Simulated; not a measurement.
# Cr4Te4, PBE with spin-orbit coupling: a self-consistent calculation at fixed positions

Program: an electronic-structure code (development build), plane waves with its own PAW datasets. The cell matches entry 1525992 of the Crystallography Open Database, at 0.982 times its volume per atom.

## Input

Lengths are in Å, energies in eV and positions fractional. Keys for the starting density, mixing and convergence are left out.

```yaml
crystal:
  lattice:
    - [6.231769, 0.0, 0.0]
    - [0.0, 5.794452, 0.0]
    - [0.0, 0.0, 3.687379]
  atoms:
    - { symbol: Cr, position: [0.189, 0.002, 0.25] }
    - { symbol: Cr, position: [0.811, 0.998, 0.75] }
    - { symbol: Cr, position: [0.689, 0.498, 0.75] }
    - { symbol: Cr, position: [0.311, 0.502, 0.25] }
    - { symbol: Te, position: [0.572, 0.231, 0.25] }
    - { symbol: Te, position: [0.428, 0.769, 0.75] }
    - { symbol: Te, position: [0.072, 0.269, 0.75] }
    - { symbol: Te, position: [0.928, 0.731, 0.25] }
kpoints:
  mp_grid: { grid: [3, 3, 5], shift: [0.5, 0.5, 0.5] }
magnetization:
  noncollinear: true
  spin_orbit: true
scf:
  occupations: { method: fermi_dirac }
hamiltonian:
  pseudopotentials: { kind: paw_fr }
  xc: pbe
basis:
  ecutwfc: 420
```

## Result

- Free energy: -41437.3790 eV per cell, -5179.6724 eV per atom (its zero depends on the PAW datasets)
- Energy extrapolated to zero smearing: -41437.1539 eV per cell
- Valence electrons: 120
- k-points at the start of the run: 12
- Spin: spinor wavefunctions, with every site's spin moment under 0.01 μB

Electrons near each atom are the smooth valence density's integral over a sphere (radii in Å: Cr 1.40, Te 1.40). The spheres may overlap, only waves up to 11 Å⁻¹ are summed, and the values aren't ionic charges.

| Atom | Electrons |
|---|---|
| Cr 1 | 13.97 |
| Cr 2 | 13.97 |
| Cr 3 | 13.97 |
| Cr 4 | 13.97 |
| Te 5 | 14.56 |
| Te 6 | 14.56 |
| Te 7 | 14.56 |
| Te 8 | 14.56 |

Long-wave Fourier components of the smooth valence density, as its integral over the cell times exp(-iG·r), in electrons:

| h k l | d, Å | Re | Im |
|---|---|---|---|
| 1 1 0 | 4.244 | 12.0 | 0.00 |
| 1 -1 0 | 4.244 | 12.0 | 0.00 |
| 1 0 1 | 3.174 | -19.2 | 0.00 |
| 1 0 -1 | 3.174 | 19.2 | 0.00 |
| 2 0 0 | 3.116 | -3.86 | 0.00 |
| 0 2 0 | 2.897 | 1.58 | 0.00 |
| 1 1 1 | 2.783 | 31.1 | 0.00 |
| 1 1 -1 | 2.783 | -31.1 | 0.00 |
| 1 -1 1 | 2.783 | -31.1 | 0.00 |
| 1 -1 -1 | 2.783 | 31.1 | 0.00 |
| 2 1 0 | 2.744 | -27.2 | 0.00 |
| 2 -1 0 | 2.744 | 27.2 | 0.00 |
| 1 2 0 | 2.627 | 2.63 | 0.00 |
| 1 -2 0 | 2.627 | -2.63 | 0.00 |

A later search on this cell and these settings reached a state 77 meV per atom lower, so the state above isn't the ground state.
